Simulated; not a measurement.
# Cu2O2Cl2, a composed functional: a self-consistent calculation at fixed positions

Program: an electronic-structure code (development build), plane waves with its own PAW datasets. The cell is a known structure type with other elements put in, at an estimated volume. It was generated, and needn't be a real material.

## Input

Lengths are in Å, energies in eV and positions fractional. Keys for the starting density, mixing and convergence are left out.

```yaml
crystal:
  lattice:
    - [3.550605, 0.0, 0.0]
    - [0.0, 3.540797, 0.0]
    - [0.0, 0.0, 7.522967]
  atoms:
    - { symbol: Cu, position: [0.0, 0.5, 0.07], spin: 1.0 }
    - { symbol: Cu, position: [0.5, 0.0, 0.93], spin: 1.0 }
    - { symbol: O, position: [0.0, 0.0, 0.94] }
    - { symbol: O, position: [0.5, 0.5, 0.06] }
    - { symbol: Cl, position: [0.0, 0.0, 0.3] }
    - { symbol: Cl, position: [0.5, 0.5, 0.7] }
kpoints:
  mp_grid: { grid: [5, 5, 3], shift: [0, 0, 0] }
magnetization:
  spin_polarized: true
scf:
  occupations: { method: fermi_dirac }
hamiltonian:
  pseudopotentials: { kind: paw }
  xc: { exchange: pbe, correlation: pbe, exx: { coeff: 0.093 } }
basis:
  ecutwfc: 420
```

## Result

- Free energy: -16538.7323 eV per cell, -2756.4554 eV per atom (its zero depends on the PAW datasets)
- Energy extrapolated to zero smearing: -16538.6964 eV per cell
- Valence electrons: 64
- k-points at the start of the run: 18
- Spin: collinear
- Total spin moment of the cell: about 2.7 μB

Electrons near each atom are the smooth valence density's integral over a sphere (radii in Å: Cu 1.40, O 0.95, Cl 1.28). The spheres may overlap, only waves up to 11 Å⁻¹ are summed, and the values aren't ionic charges. The spin moments are the program's own, from other spheres that don't overlap.

| Atom | Electrons | Spin moment, μB |
|---|---|---|
| Cu 1 | 19.66 | 0.53 |
| Cu 2 | 19.66 | 0.53 |
| O 3 | 5.75 | 0.34 |
| O 4 | 5.75 | 0.34 |
| Cl 5 | 6.10 | 0.36 |
| Cl 6 | 6.10 | 0.36 |

Long-wave Fourier components of the smooth valence density, as its integral over the cell times exp(-iG·r), in electrons:

| h k l | d, Å | Re | Im |
|---|---|---|---|
| 0 0 1 | 7.523 | 39.2 | 0.00 |
| 0 0 2 | 3.761 | 19.8 | 0.00 |
| 1 0 1 | 3.211 | 0.00 | -16.3 |
| 1 0 -1 | 3.211 | 0.00 | 16.3 |
| 0 1 1 | 3.204 | 0.00 | 8.74 |
| 0 1 -1 | 3.204 | 0.00 | -8.74 |
| 1 0 2 | 2.582 | 0.00 | -12.2 |
| 1 0 -2 | 2.582 | 0.00 | 12.2 |
| 0 1 2 | 2.578 | 0.00 | 29.2 |
| 0 1 -2 | 2.578 | 0.00 | -29.2 |
| 0 0 3 | 2.508 | 14.0 | 0.00 |
| 1 1 0 | 2.507 | -13.6 | 0.00 |
| 1 -1 0 | 2.507 | -13.6 | 0.00 |
| 1 1 1 | 2.379 | -17.6 | 0.00 |

This state isn't known to be the ground state.
